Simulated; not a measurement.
# ZnO2Br2, PBE: a self-consistent calculation at fixed positions

Program: an electronic-structure code (development build), plane waves with its own PAW datasets. The cell is a known structure type with other elements put in, then strained and with its atoms displaced. It was generated, and needn't be a real material.

## Input

Lengths are in Å, energies in eV and positions fractional. Keys for the starting density, mixing and convergence are left out.

```yaml
crystal:
  lattice:
    - [-3.855313, 0.00347, 0.067663]
    - [-0.066447, -3.815058, 4.018211]
    - [-0.073631, 4.133518, 4.336671]
  atoms:
    - { symbol: Zn, position: [0.978012, 0.002202, 0.009915] }
    - { symbol: O, position: [0.968619, 0.772612, 0.290207] }
    - { symbol: O, position: [0.024479, 0.2858, 0.728329] }
    - { symbol: Br, position: [0.535491, 0.240766, 0.238054] }
    - { symbol: Br, position: [0.492077, 0.779635, 0.77496] }
kpoints:
  mp_grid: { grid: [5, 3, 3], shift: [0.5, 0.0, 0.5] }
magnetization:
  spin_polarized: false
scf:
  occupations: { method: fermi_dirac }
  lower_state_search: "off"
hamiltonian:
  pseudopotentials: { kind: paw }
  xc: pbe
basis:
  ecutwfc: 420
```

## Result

- Free energy: -10011.4962 eV per cell, -2002.2992 eV per atom (its zero depends on the PAW datasets)
- Energy extrapolated to zero smearing: -10011.2615 eV per cell
- Valence electrons: 38
- k-points at the start of the run: 23
- Spin: not polarised

Electrons near each atom are the smooth valence density's integral over a sphere (radii in Å: Zn 1.40, O 0.95, Br 1.40). The spheres may overlap, only waves up to 11 Å⁻¹ are summed, and the values aren't ionic charges.

| Atom | Electrons |
|---|---|
| Zn 1 | 11.06 |
| O 2 | 5.22 |
| O 3 | 5.16 |
| Br 4 | 5.81 |
| Br 5 | 5.81 |

Long-wave Fourier components of the smooth valence density, as its integral over the cell times exp(-iG·r), in electrons:

| h k l | d, Å | Re | Im |
|---|---|---|---|
| 0 0 1 | 5.982 | 9.67 | -0.59 |
| 0 1 0 | 5.533 | 11.3 | -0.13 |
| 0 1 1 | 4.166 | 11.0 | -2.27 |
| 0 1 -1 | 3.965 | 7.91 | 1.48 |
| 1 0 0 | 3.854 | 11.1 | 2.20 |
| 1 0 1 | 3.276 | 8.62 | 0.64 |
| 1 0 -1 | 3.204 | 3.57 | 1.57 |
| 1 1 0 | 3.197 | 6.70 | 1.36 |
| 1 -1 0 | 3.129 | 7.99 | 1.54 |
| 0 0 2 | 2.991 | -4.87 | 0.32 |
| 1 1 1 | 2.878 | 21.2 | -2.27 |
| 1 -1 -1 | 2.782 | 19.7 | 3.81 |
| 0 2 0 | 2.766 | -4.12 | 3.28 |
| 1 1 -1 | 2.764 | -4.13 | 2.78 |

This state isn't known to be the ground state.
